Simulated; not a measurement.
# Rh4Se7S, PBE: a self-consistent calculation at fixed positions

Program: an electronic-structure code (development build), plane waves with its own PAW datasets. The cell is a crystal's, with a point defect. It was generated, and needn't be a real material.

## Input

Lengths are in Å, energies in eV and positions fractional. Keys for the starting density, mixing and convergence are left out.

```yaml
crystal:
  lattice:
    - [5.861896, -0.006288, -0.005929]
    - [-0.006288, 5.871778, -0.005734]
    - [-0.005929, -0.005734, 5.860044]
  atoms:
    - { symbol: Rh, position: [0.017626, 0.007542, 0.007322] }
    - { symbol: Rh, position: [0.50891, 0.995074, 0.497398] }
    - { symbol: Rh, position: [0.520396, 0.494355, 0.975541] }
    - { symbol: Rh, position: [0.99646, 0.450301, 0.479849] }
    - { symbol: Se, position: [0.383604, 0.403017, 0.395571] }
    - { symbol: S, position: [0.086105, 0.627096, 0.847882] }
    - { symbol: Se, position: [0.890124, 0.123573, 0.599203] }
    - { symbol: Se, position: [0.642149, 0.855526, 0.146152] }
    - { symbol: Se, position: [0.580368, 0.58767, 0.630342] }
    - { symbol: Se, position: [0.868698, 0.414892, 0.10774] }
    - { symbol: Se, position: [0.114001, 0.85763, 0.388894] }
    - { symbol: Se, position: [0.38632, 0.123835, 0.896241] }
kpoints:
  mp_grid: { grid: [3, 3, 3], shift: [0.0, 0.0, 0.0] }
magnetization:
  spin_polarized: false
scf:
  occupations: { method: fermi_dirac }
  lower_state_search: "off"
hamiltonian:
  pseudopotentials: { kind: paw }
  xc: pbe
basis:
  ecutwfc: 420
```

## Result

- Free energy: -64797.3773 eV per cell, -5399.7814 eV per atom (its zero depends on the PAW datasets)
- Energy extrapolated to zero smearing: -64797.2716 eV per cell
- Valence electrons: 186
- k-points at the start of the run: 14
- Spin: not polarised

Electrons near each atom are the smooth valence density's integral over a sphere (radii in Å: Rh 1.40, Se 1.40, S 1.32). The spheres may overlap, only waves up to 11 Å⁻¹ are summed, and the values aren't ionic charges.

| Atom | Electrons |
|---|---|
| Rh 1 | 16.45 |
| Rh 2 | 16.51 |
| Rh 3 | 16.92 |
| Rh 4 | 16.89 |
| Se 5 | 15.53 |
| S 6 | 5.36 |
| Se 7 | 15.53 |
| Se 8 | 15.25 |
| Se 9 | 15.80 |
| Se 10 | 15.45 |
| Se 11 | 15.21 |
| Se 12 | 15.26 |

Long-wave Fourier components of the smooth valence density, as its integral over the cell times exp(-iG·r), in electrons:

| h k l | d, Å | Re | Im |
|---|---|---|---|
| 0 1 0 | 5.872 | -0.64 | -7.50 |
| 1 0 0 | 5.862 | -7.17 | 8.23 |
| 0 0 1 | 5.860 | -9.62 | -7.29 |
| 1 -1 0 | 4.153 | 12.6 | -0.93 |
| 0 1 -1 | 4.152 | -5.40 | -2.40 |
| 1 0 -1 | 4.149 | -4.20 | 16.2 |
| 1 1 0 | 4.144 | 5.87 | -12.9 |
| 0 1 1 | 4.144 | 12.5 | 0.19 |
| 1 0 1 | 4.140 | -3.48 | -2.01 |
| 1 -1 -1 | 3.388 | 17.2 | -21.5 |
| 1 -1 1 | 3.388 | 20.3 | -7.19 |
| 1 1 -1 | 3.388 | -2.46 | -16.8 |
| 1 1 1 | 3.379 | 8.78 | -0.86 |
| 0 2 0 | 2.936 | 49.0 | 13.4 |

This state isn't known to be the ground state.
